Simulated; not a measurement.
# Te4V3, PBE: a self-consistent calculation at fixed positions

Program: an electronic-structure code (development build), plane waves with its own PAW datasets. The cell is strained, with displaced atoms. It was generated, and needn't be a real material.

## Input

Lengths are in Å, energies in eV and positions fractional. Keys for the starting density, mixing and convergence are left out.

```yaml
crystal:
  lattice:
    - [-0.011147, 3.673966, -0.017201]
    - [6.982034, -1.858135, 0.022057]
    - [2.993003, 0.018478, -5.883502]
  atoms:
    - { symbol: Te, position: [0.101478, 0.215551, 0.553604] }
    - { symbol: Te, position: [0.907158, 0.782716, 0.44821] }
    - { symbol: V, position: [0.006692, 0.997677, 0.005455] }
    - { symbol: Te, position: [0.642041, 0.276554, 0.026376] }
    - { symbol: Te, position: [0.358457, 0.733192, 0.962606] }
    - { symbol: V, position: [0.278643, 0.510966, 0.700379] }
    - { symbol: V, position: [0.741381, 0.489576, 0.304636] }
kpoints:
  mp_grid: { grid: [5, 3, 3], shift: [0.0, 0.5, 0.5] }
magnetization:
  spin_polarized: false
scf:
  occupations: { method: gaussian, width: 0.0206 }
  lower_state_search: "off"
hamiltonian:
  pseudopotentials: { kind: paw }
  xc: pbe
basis:
  ecutwfc: 420
```

## Result

- Free energy: -36658.5613 eV per cell, -5236.9373 eV per atom (its zero depends on the PAW datasets)
- Energy extrapolated to zero smearing: -36658.5605 eV per cell
- Valence electrons: 103
- k-points at the start of the run: 23
- Spin: not polarised

Electrons near each atom are the smooth valence density's integral over a sphere (radii in Å: Te 1.40, V 1.40). The spheres may overlap, only waves up to 11 Å⁻¹ are summed, and the values aren't ionic charges.

| Atom | Electrons |
|---|---|
| Te 1 | 14.28 |
| Te 2 | 14.31 |
| V 3 | 12.24 |
| Te 4 | 14.25 |
| Te 5 | 14.23 |
| V 6 | 12.25 |
| V 7 | 12.20 |

Long-wave Fourier components of the smooth valence density, as the integral over the cell of the density times exp(-iG·r), in electrons:

| h k l | d, Å | Re | Im |
|---|---|---|---|
| 0 1 0 | 6.224 | -9.43 | 0.35 |
| 0 0 1 | 5.889 | 4.90 | 0.79 |
| 0 1 1 | 5.774 | 11.5 | -0.37 |
| 0 1 -1 | 3.551 | 6.82 | 0.36 |
| 1 -1 0 | 3.533 | 11.2 | -1.52 |
| 1 0 0 | 3.514 | 11.1 | -0.71 |
| 0 2 1 | 3.475 | 7.92 | 0.65 |
| 0 1 2 | 3.300 | 4.42 | -1.32 |
| 1 0 1 | 3.217 | 4.98 | -1.95 |
| 1 -1 -1 | 3.203 | 5.20 | -0.64 |
| 0 2 0 | 3.112 | -10.9 | 1.15 |
| 0 0 2 | 2.945 | 26.6 | 0.86 |
| 0 2 2 | 2.887 | -37.6 | 0.08 |
| 1 -1 1 | 2.882 | -38.7 | 0.16 |

This state isn't known to be the ground state.
